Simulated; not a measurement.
# Ta4O10, PBEsol: a self-consistent calculation at fixed positions

Program: an electronic-structure code (development build), plane waves with its own PAW datasets. The cell is strained, with displaced atoms. It was generated, and needn't be a real material.

## Input

Lengths are in Å, energies in eV and positions fractional. Keys for the starting density, mixing and convergence are left out.

```yaml
crystal:
  lattice:
    - [6.5759821, 2.57088241, 0.10778752]
    - [6.57045655, -2.55632735, 0.0503962]
    - [1.33413936, -0.06179423, -5.34698986]
  atoms:
    - { symbol: Ta, position: [0.39564629, 0.87722549, 0.74222569] }
    - { symbol: Ta, position: [0.1400416, 0.57793257, 0.74344286] }
    - { symbol: Ta, position: [0.63237113, 0.09414807, 0.25443582] }
    - { symbol: Ta, position: [0.8723015, 0.41788662, 0.22714615] }
    - { symbol: O, position: [0.1047235, 0.90565495, 0.74480226] }
    - { symbol: O, position: [0.90318243, 0.10261681, 0.23825641] }
    - { symbol: O, position: [0.4040559, 0.36355634, 0.99504284] }
    - { symbol: O, position: [0.66304145, 0.56394078, 0.50873616] }
    - { symbol: O, position: [0.57010847, 0.65682444, 0.01108784] }
    - { symbol: O, position: [0.33802216, 0.4414814, 0.54568092] }
    - { symbol: O, position: [0.73966011, 0.84999475, 0.65384639] }
    - { symbol: O, position: [0.10406231, 0.27638914, 0.88234453] }
    - { symbol: O, position: [0.24725346, 0.14787514, 0.37162532] }
    - { symbol: O, position: [0.87777906, 0.72645484, 0.15470112] }
kpoints:
  mp_grid: { grid: [4, 4, 4], shift: [0.5, 0.0, 0.0] }
magnetization:
  spin_polarized: false
scf:
  occupations: { method: fermi_dirac }
  lower_state_search: "off"
hamiltonian:
  pseudopotentials: { kind: paw }
  xc: pbesol
basis:
  ecutwfc: 420
```

## Result

- Free energy: -44840.2369 eV per cell, -3202.8741 eV per atom (its zero depends on the PAW datasets)
- Energy extrapolated to zero smearing: -44840.2369 eV per cell
- Valence electrons: 112
- k-points at the start of the run: 32
- Spin: not polarised

Electrons near each atom are the smooth valence density's integral over a sphere (radii in Å: Ta 1.40, O 0.95). The spheres may overlap, only waves up to 11 Å⁻¹ are summed, and the values aren't ionic charges.

| Atom | Electrons |
|---|---|
| Ta 1 | 11.91 |
| Ta 2 | 13.78 |
| Ta 3 | 11.56 |
| Ta 4 | 12.00 |
| O 5 | 5.68 |
| O 6 | 5.68 |
| O 7 | 5.81 |
| O 8 | 5.82 |
| O 9 | 5.93 |
| O 10 | 6.54 |
| O 11 | 5.68 |
| O 12 | 5.69 |
| O 13 | 5.67 |
| O 14 | 5.72 |

Long-wave Fourier components of the smooth valence density, as its integral over the cell times exp(-iG·r), in electrons:

| h k l | d, Å | Re | Im |
|---|---|---|---|
| 1 1 0 | 6.397 | -11.2 | -1.43 |
| 0 0 1 | 5.362 | 1.02 | 1.61 |
| 1 0 0 | 4.771 | 0.60 | 0.21 |
| 0 1 0 | 4.746 | -4.84 | 1.56 |
| 1 1 1 | 4.673 | -0.92 | -0.27 |
| 0 1 1 | 3.759 | -24.1 | -3.63 |
| 1 1 -1 | 3.710 | 0.85 | -1.91 |
| 1 0 1 | 3.684 | 28.9 | -1.90 |
| 1 0 -1 | 3.455 | -22.4 | 3.26 |
| 0 1 -1 | 3.379 | 17.0 | 0.66 |
| 2 1 0 | 3.291 | 3.83 | -1.59 |
| 1 2 0 | 3.266 | 5.92 | -1.00 |
| 2 2 0 | 3.198 | -29.3 | 0.08 |
| 2 2 1 | 3.076 | 0.33 | -1.62 |

This state isn't known to be the ground state.
